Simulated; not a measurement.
# Si2LuRh2, r2SCAN: a self-consistent calculation at fixed positions

Program: an electronic-structure code (development build), plane waves with its own PAW datasets. The cell is strained, with displaced atoms. It was generated, and needn't be a real material.

## Input

Lengths are in Å, energies in eV and positions fractional. Keys for the starting density, mixing and convergence are left out.

```yaml
crystal:
  lattice:
    - [0.009137, 4.0186, 0.002371]
    - [4.021787, 0.009137, 0.002245]
    - [2.012707, 2.010958, -4.89886]
  atoms:
    - { symbol: Si, position: [0.349693, 0.40787, 0.238772] }
    - { symbol: Si, position: [0.614021, 0.572395, 0.763497] }
    - { symbol: Lu, position: [0.940997, 0.961207, 0.969855] }
    - { symbol: Rh, position: [0.731686, 0.269046, 0.518712] }
    - { symbol: Rh, position: [0.272332, 0.772947, 0.476813] }
kpoints:
  mp_grid: { grid: [5, 5, 4], shift: [0.5, 0.5, 0.0] }
magnetization:
  spin_polarized: false
scf:
  occupations: { method: fermi_dirac, width: 0.058 }
  lower_state_search: "off"
hamiltonian:
  pseudopotentials: { kind: paw }
  xc: r2scan
basis:
  ecutwfc: 500
```

## Result

- Free energy: -28857.0816 eV per cell, -5771.4163 eV per atom (its zero depends on the PAW datasets)
- Energy extrapolated to zero smearing: -28857.0691 eV per cell
- Valence electrons: 67
- k-points at the start of the run: 51
- Spin: not polarised

Electrons near each atom are the smooth valence density's integral over a sphere (radii in Å: Si 1.40, Lu 1.40, Rh 1.40). The spheres may overlap, only waves up to 11 Å⁻¹ are summed, and the values aren't ionic charges.

| Atom | Electrons |
|---|---|
| Si 1 | 4.02 |
| Si 2 | 4.24 |
| Lu 3 | 22.90 |
| Rh 4 | 16.76 |
| Rh 5 | 16.65 |

Long-wave Fourier components of the smooth valence density, as its integral over the cell times exp(-iG·r), in electrons:

| h k l | d, Å | Re | Im |
|---|---|---|---|
| 0 0 1 | 4.901 | -6.89 | 3.60 |
| 0 1 0 | 3.722 | 15.8 | 4.43 |
| 1 0 0 | 3.720 | 12.3 | 6.76 |
| 0 1 1 | 3.719 | 18.4 | 7.61 |
| 1 0 1 | 3.717 | 13.3 | 9.92 |
| 1 1 1 | 2.849 | -7.06 | 15.0 |
| 1 -1 0 | 2.836 | -2.00 | -0.24 |
| 0 1 -1 | 2.537 | 13.2 | 1.28 |
| 1 0 -1 | 2.537 | 20.6 | 2.75 |
| 0 1 2 | 2.535 | 8.81 | 9.53 |
| 1 0 2 | 2.534 | 14.4 | 10.6 |
| 1 1 0 | 2.465 | 29.8 | 6.15 |
| 1 1 2 | 2.462 | 25.4 | 10.5 |
| 1 -1 -1 | 2.455 | 31.7 | 0.86 |

This state isn't known to be the ground state.
